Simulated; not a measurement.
# Ag2Sn2Dy2, PBE +U: a self-consistent calculation at fixed positions

Program: an electronic-structure code (development build), plane waves with its own PAW datasets. The cell is a slab in vacuum. It was generated, and needn't be a real material.

## Input

Lengths are in Å, energies in eV and positions fractional. Keys for the starting density, mixing and convergence are left out.

```yaml
crystal:
  lattice:
    - [4.544524, 0.0, 0.0]
    - [-0.046404, -7.117744, 0.0]
    - [0.0, 0.0, 20.22149648]
  atoms:
    - { symbol: Ag, position: [0.026097, 0.679512, 0.49957172] }
    - { symbol: Ag, position: [0.574821, 0.192243, 0.44008889] }
    - { symbol: Sn, position: [0.110117, 0.26527, 0.49775079] }
    - { symbol: Sn, position: [0.57084, 0.802193, 0.42034476] }
    - { symbol: Dy, position: [0.599669, 0.063017, 0.57965524], spin: 5.0 }
    - { symbol: Dy, position: [0.585412, 0.502804, 0.55764987], spin: 5.0 }
kpoints:
  mp_grid: { grid: [4, 3, 1], shift: [0.0, 0.5, 0.0] }
magnetization:
  spin_polarized: true
scf:
  occupations: { method: cold, width: 0.0164 }
hamiltonian:
  pseudopotentials: { kind: paw }
  xc: pbe
  hubbard:
    projectors: all-electron-ortho-atomic
    sites: [{ species: Dy, l: f, u_eff: 5.6 }]
efield:
  axis: 3
  dipole_correction: true
  amplitude: 0.248
basis:
  ecutwfc: 420
```

## Result

- Free energy: -48436.1055 eV per cell, -8072.6842 eV per atom (its zero depends on the PAW datasets)
- Energy extrapolated to zero smearing: -48436.1057 eV per cell
- Valence electrons: 106
- k-points at the start of the run: 7
- Spin: collinear
- Total spin moment of the cell: about 8.2 μB

Electrons near each atom are the smooth valence density's integral over a sphere (radii in Å: Ag 1.40, Sn 1.40, Dy 1.40). The spheres may overlap, only waves up to 11 Å⁻¹ are summed, and the values aren't ionic charges. The spin moments are the program's own, from other spheres that don't overlap.

| Atom | Electrons | Spin moment, μB |
|---|---|---|
| Ag 1 | 18.12 | 0.00 |
| Ag 2 | 18.19 | 0.00 |
| Sn 3 | 12.47 | -0.01 |
| Sn 4 | 12.10 | 0.01 |
| Dy 5 | 17.93 | 4.03 |
| Dy 6 | 18.06 | 4.04 |

Long-wave Fourier components of the smooth valence density, as the integral over the cell of the density times exp(-iG·r), in electrons:

| h k l | d, Å | Re | Im |
|---|---|---|---|
| 0 0 1 | 20.221 | -98.0 | 2.53 |
| 0 0 2 | 10.111 | 76.5 | -4.34 |
| 0 1 0 | 7.118 | 0.10 | -7.87 |
| 0 0 3 | 6.740 | -47.8 | 5.02 |
| 0 1 1 | 6.714 | 4.40 | 4.63 |
| 0 1 -1 | 6.714 | -1.03 | 9.86 |
| 0 1 2 | 5.820 | -10.1 | -0.10 |
| 0 1 -2 | 5.820 | -2.46 | -10.7 |
| 0 0 4 | 5.055 | 19.4 | -4.48 |
| 0 1 3 | 4.894 | 14.4 | -5.52 |
| 0 1 -3 | 4.894 | 9.26 | 10.6 |
| 1 0 0 | 4.544 | -26.1 | 19.6 |
| 1 0 1 | 4.434 | 18.9 | -18.0 |
| 1 0 -1 | 4.434 | 23.9 | -15.5 |

A later search on this cell and these settings reached a lower state, so the state above isn't the ground state. An open f shell has many self-consistent states, and a run often ends in a higher one.
